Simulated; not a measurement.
# F6Ti2, r2SCAN +U: a self-consistent calculation at fixed positions

Program: an electronic-structure code (development build), plane waves with its own PAW datasets. The cell matches entry 1540115 of the Crystallography Open Database, at 1.031 times its volume per atom.

## Input

Lengths are in Å, energies in eV and positions fractional. Keys for the starting density, mixing and convergence are left out.

```yaml
crystal:
  lattice:
    - [2.74431757, 1.58442951, 4.59325974]
    - [-2.74431757, 1.58442951, 4.59325974]
    - [0.0, -3.16886912, 4.59325974]
  atoms:
    - { symbol: F, position: [0.8103, 0.6897, 0.25] }
    - { symbol: F, position: [0.25, 0.8103, 0.6897] }
    - { symbol: F, position: [0.6897, 0.25, 0.8103] }
    - { symbol: F, position: [0.1897, 0.3103, 0.75] }
    - { symbol: F, position: [0.75, 0.1897, 0.3103] }
    - { symbol: F, position: [0.3103, 0.75, 0.1897] }
    - { symbol: Ti, position: [0.0, 0.0, 0.0] }
    - { symbol: Ti, position: [0.5, 0.5, 0.5] }
kpoints:
  mp_grid: { grid: [4, 4, 4], shift: [0.0, 0.0, 0.0] }
magnetization:
  spin_polarized: true
scf:
  occupations: { method: fermi_dirac }
hamiltonian:
  pseudopotentials: { kind: paw }
  xc: r2scan
  hubbard:
    projectors: all-electron-ortho-atomic
    sites: [{ species: Ti, l: d, u_eff: 5.3 }]
basis:
  ecutwfc: 500
```

## Result

- Free energy: -9874.0555 eV per cell, -1234.2569 eV per atom (its zero depends on the PAW datasets)
- Energy extrapolated to zero smearing: -9874.0555 eV per cell
- Valence electrons: 66
- k-points at the start of the run: 36 (the crystal's symmetry wasn't imposed)
- Spin: collinear
- Total spin moment of the cell: about 2.0 μB

Electrons near each atom are the smooth valence density's integral over a sphere (radii in Å: F 0.96, Ti 1.40). The spheres may overlap, only waves up to 11 Å⁻¹ are summed, and the values aren't ionic charges. The spin moments are the program's own, from other spheres that don't overlap.

| Atom | Electrons | Spin moment, μB |
|---|---|---|
| F 1 | 6.81 | 0.00 |
| F 2 | 6.81 | 0.00 |
| F 3 | 6.81 | 0.00 |
| F 4 | 6.81 | 0.00 |
| F 5 | 6.81 | 0.00 |
| F 6 | 6.81 | 0.00 |
| Ti 7 | 11.25 | 0.74 |
| Ti 8 | 11.25 | 0.74 |

Long-wave Fourier components of the smooth valence density, as its integral over the cell times exp(-iG·r), in electrons:

| h k l | d, Å | Re | Im |
|---|---|---|---|
| 0 0 1 | 4.494 | 0.04 | 0.00 |
| 0 1 0 | 4.494 | -0.04 | 0.00 |
| 1 0 1 | 3.913 | 27.2 | 0.00 |
| 0 1 1 | 3.913 | 27.1 | 0.00 |
| 1 1 0 | 3.913 | 27.2 | 0.00 |
| 1 1 2 | 2.789 | 4.37 | 0.00 |
| 1 2 1 | 2.789 | 4.37 | 0.00 |
| 2 1 1 | 2.789 | 4.31 | 0.00 |
| 0 1 -1 | 2.744 | 1.33 | 0.00 |
| 1 0 -1 | 2.744 | 1.23 | 0.00 |
| 1 -1 0 | 2.744 | 1.23 | 0.00 |
| 2 1 2 | 2.384 | 0.19 | 0.00 |
| 2 2 1 | 2.384 | -0.19 | 0.00 |
| 1 0 2 | 2.356 | -13.2 | 0.00 |

This state isn't known to be the ground state.
